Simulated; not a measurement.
# O4Yb2H2, PBE: a self-consistent calculation at fixed positions

Program: an electronic-structure code (development build), plane waves with its own PAW datasets. The cell is strained, with displaced atoms. It was generated, and needn't be a real material.

## Input

Lengths are in Å, energies in eV and positions fractional. Keys for the starting density, mixing and convergence are left out.

```yaml
crystal:
  lattice:
    - [5.728213, 0.004265, 0.035208]
    - [0.002601, 3.548149, 0.016165]
    - [-1.353039, 0.017171, 3.935061]
  atoms:
    - { symbol: O, position: [0.569124, 0.753426, 0.753803] }
    - { symbol: O, position: [0.427898, 0.255407, 0.237688] }
    - { symbol: Yb, position: [0.19476, 0.749046, 0.330291] }
    - { symbol: Yb, position: [0.805866, 0.248095, 0.67597] }
    - { symbol: O, position: [0.057895, 0.749287, 0.774251] }
    - { symbol: O, position: [0.934562, 0.251925, 0.222674] }
    - { symbol: H, position: [0.583125, 0.750163, 0.989877] }
    - { symbol: H, position: [0.425934, 0.243877, 0.00622] }
kpoints:
  mp_grid: { grid: [4, 5, 5], shift: [0.0, 0.0, 0.0] }
magnetization:
  spin_polarized: false
scf:
  occupations: { method: fermi_dirac }
  lower_state_search: "off"
hamiltonian:
  pseudopotentials: { kind: paw }
  xc: pbe
basis:
  ecutwfc: 420
```

## Result

- Free energy: -29899.2075 eV per cell, -3737.4009 eV per atom (its zero depends on the PAW datasets)
- Energy extrapolated to zero smearing: -29898.9765 eV per cell
- Valence electrons: 74
- k-points at the start of the run: 51
- Spin: not polarised

Electrons near each atom are the smooth valence density's integral over a sphere (radii in Å: O 0.95, Yb 1.40, H 0.66). The spheres may overlap, only waves up to 11 Å⁻¹ are summed, and the values aren't ionic charges.

| Atom | Electrons |
|---|---|
| O 1 | 5.91 |
| O 2 | 5.90 |
| Yb 3 | 22.25 |
| Yb 4 | 22.28 |
| O 5 | 5.73 |
| O 6 | 5.73 |
| H 7 | 1.08 |
| H 8 | 1.08 |

Long-wave Fourier components of the smooth valence density, as its integral over the cell times exp(-iG·r), in electrons:

| h k l | d, Å | Re | Im |
|---|---|---|---|
| 1 0 0 | 5.428 | 13.2 | 0.16 |
| 0 0 1 | 3.943 | -13.9 | 0.39 |
| 1 0 -1 | 3.823 | 25.4 | 0.37 |
| 1 1 0 | 2.976 | 29.8 | 0.36 |
| 1 -1 0 | 2.964 | -29.7 | 0.36 |
| 1 0 1 | 2.794 | -31.6 | 0.68 |
| 2 0 0 | 2.714 | -11.6 | 0.45 |
| 2 0 -1 | 2.669 | 17.5 | 0.29 |
| 0 1 1 | 2.650 | 9.98 | -0.33 |
| 0 1 -1 | 2.626 | -10.0 | -1.33 |
| 1 -1 -1 | 2.608 | 22.3 | 0.11 |
| 1 1 -1 | 2.593 | -22.1 | -0.15 |
| 1 1 1 | 2.204 | -3.75 | -0.08 |
| 1 -1 1 | 2.186 | 3.54 | -0.27 |

This state isn't known to be the ground state.
